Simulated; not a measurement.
# RbClO3, r2SCANh: a self-consistent calculation at fixed positions

Program: an electronic-structure code (development build), plane waves with its own PAW datasets. The cell is a known structure type with other elements put in, at an estimated volume. It was generated, and needn't be a real material.

## Input

Lengths are in Å, energies in eV and positions fractional. Keys for the starting density, mixing and convergence are left out.

```yaml
crystal:
  lattice:
    - [4.227972, 0.0, 0.0]
    - [0.0, 4.227972, 0.0]
    - [0.0, 0.0, 4.227972]
  atoms:
    - { symbol: Rb, position: [0.0, 0.0, 0.0] }
    - { symbol: Cl, position: [0.5, 0.5, 0.5] }
    - { symbol: O, position: [0.5, 0.5, 0.0] }
    - { symbol: O, position: [0.0, 0.5, 0.5] }
    - { symbol: O, position: [0.5, 0.0, 0.5] }
kpoints:
  mp_grid: { grid: [3, 3, 3], shift: [0, 0, 0] }
magnetization:
  spin_polarized: false
scf:
  occupations: { method: fermi_dirac }
hamiltonian:
  pseudopotentials: { kind: paw }
  xc: r2scanh
basis:
  ecutwfc: 500
```

## Result

The hybrid ran on the mesh above. Its free energy and density were then corrected to a 4×4×4 mesh, by adding the change that an r2SCAN run showed between the two meshes.

- Free energy: -6056.3178 eV per cell, -1211.2636 eV per atom (its zero depends on the PAW datasets)
- Valence electrons: 34
- k-points at the start of the run: 4
- Spin: not polarised

Electrons near each atom are the smooth valence density's integral over a sphere (radii in Å: Rb 1.40, Cl 1.28, O 0.95). The spheres may overlap, only waves up to 11 Å⁻¹ are summed, and the values aren't ionic charges.

| Atom | Electrons |
|---|---|
| Rb 1 | 7.49 |
| Cl 2 | 5.96 |
| O 3 | 5.36 |
| O 4 | 5.36 |
| O 5 | 5.36 |

Long-wave Fourier components of the smooth valence density, as its integral over the cell times exp(-iG·r), in electrons:

| h k l | d, Å | Re | Im |
|---|---|---|---|
| 0 0 1 | 4.228 | -3.77 | 0.00 |
| 0 1 0 | 4.228 | -3.77 | 0.00 |
| 1 0 0 | 4.228 | -3.77 | 0.00 |
| 0 1 1 | 2.990 | 2.87 | 0.00 |
| 0 1 -1 | 2.990 | 2.87 | 0.00 |
| 1 0 1 | 2.990 | 2.87 | 0.00 |
| 1 0 -1 | 2.990 | 2.87 | 0.00 |
| 1 1 0 | 2.990 | 2.87 | 0.00 |
| 1 -1 0 | 2.990 | 2.87 | 0.00 |
| 1 1 1 | 2.441 | 11.8 | 0.00 |
| 1 1 -1 | 2.441 | 11.8 | 0.00 |
| 1 -1 1 | 2.441 | 11.8 | 0.00 |
| 1 -1 -1 | 2.441 | 11.8 | 0.00 |
| 0 0 2 | 2.114 | 13.1 | 0.00 |

This state isn't known to be the ground state.
